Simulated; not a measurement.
# CoW2Hg2, r2SCAN +U: a self-consistent calculation at fixed positions

Program: an electronic-structure code (development build), plane waves with its own PAW datasets. The cell is a known structure type with other elements put in, at an estimated volume. It was generated, and needn't be a real material.

## Input

Lengths are in Å, energies in eV and positions fractional. Keys for the starting density, mixing and convergence are left out.

```yaml
crystal:
  lattice:
    - [0.0, 0.0, 3.808366]
    - [4.240508, -2.735502, 1.904183]
    - [4.240508, 2.735502, -1.904183]
  atoms:
    - { symbol: Co, position: [0.0, 0.0, 0.0] }
    - { symbol: W, position: [0.5, 0.705, 0.705] }
    - { symbol: W, position: [0.5, 0.295, 0.295] }
    - { symbol: Hg, position: [0.8, 0.7, 0.3] }
    - { symbol: Hg, position: [0.2, 0.3, 0.7] }
kpoints:
  mp_grid: { grid: [6, 4, 4], shift: [0.5, 0.5, 0.5] }
magnetization:
  spin_polarized: false
scf:
  occupations: { method: fermi_dirac }
  lower_state_search: "off"
hamiltonian:
  pseudopotentials: { kind: paw }
  xc: r2scan
  hubbard:
    projectors: all-electron-ortho-atomic
    sites: [{ species: Hg, l: d, u_eff: 6.56 }]
basis:
  ecutwfc: 500
```

## Result

- Free energy: -53570.7801 eV per cell, -10714.1560 eV per atom (its zero depends on the PAW datasets)
- Energy extrapolated to zero smearing: -53570.6909 eV per cell
- Valence electrons: 85
- k-points at the start of the run: 30
- Spin: not polarised

Electrons near each atom are the smooth valence density's integral over a sphere (radii in Å: Co 1.39, W 1.40, Hg 1.40). The spheres may overlap, only waves up to 11 Å⁻¹ are summed, and the values aren't ionic charges.

| Atom | Electrons |
|---|---|
| Co 1 | 16.63 |
| W 2 | 12.02 |
| W 3 | 12.02 |
| Hg 4 | 19.46 |
| Hg 5 | 19.46 |

Eigenvalues of the Hubbard occupation matrices (for one spin):

- Hg 4 5d: 0.98 0.99 0.99 0.99 0.99
- Hg 5 5d: 0.98 0.99 0.99 0.99 0.99

Long-wave Fourier components of the smooth valence density, as its integral over the cell times exp(-iG·r), in electrons:

| h k l | d, Å | Re | Im |
|---|---|---|---|
| 0 1 0 | 4.597 | -0.92 | 0.00 |
| 0 0 1 | 4.597 | -0.92 | 0.00 |
| 0 1 1 | 4.240 | 29.0 | 0.00 |
| 1 0 -1 | 3.474 | -9.64 | 0.00 |
| 1 1 0 | 3.474 | -9.64 | 0.00 |
| 1 0 0 | 3.126 | 5.75 | 0.00 |
| 1 1 -1 | 3.126 | 5.75 | 0.00 |
| 0 1 -1 | 2.736 | 6.23 | 0.00 |
| 1 1 1 | 2.516 | 27.5 | 0.00 |
| 1 2 0 | 2.516 | 27.5 | 0.00 |
| 1 -1 -1 | 2.516 | 27.5 | 0.00 |
| 1 0 -2 | 2.516 | 27.5 | 0.00 |
| 0 1 2 | 2.511 | 13.4 | 0.00 |
| 0 2 1 | 2.511 | 13.4 | 0.00 |

This state isn't known to be the ground state.
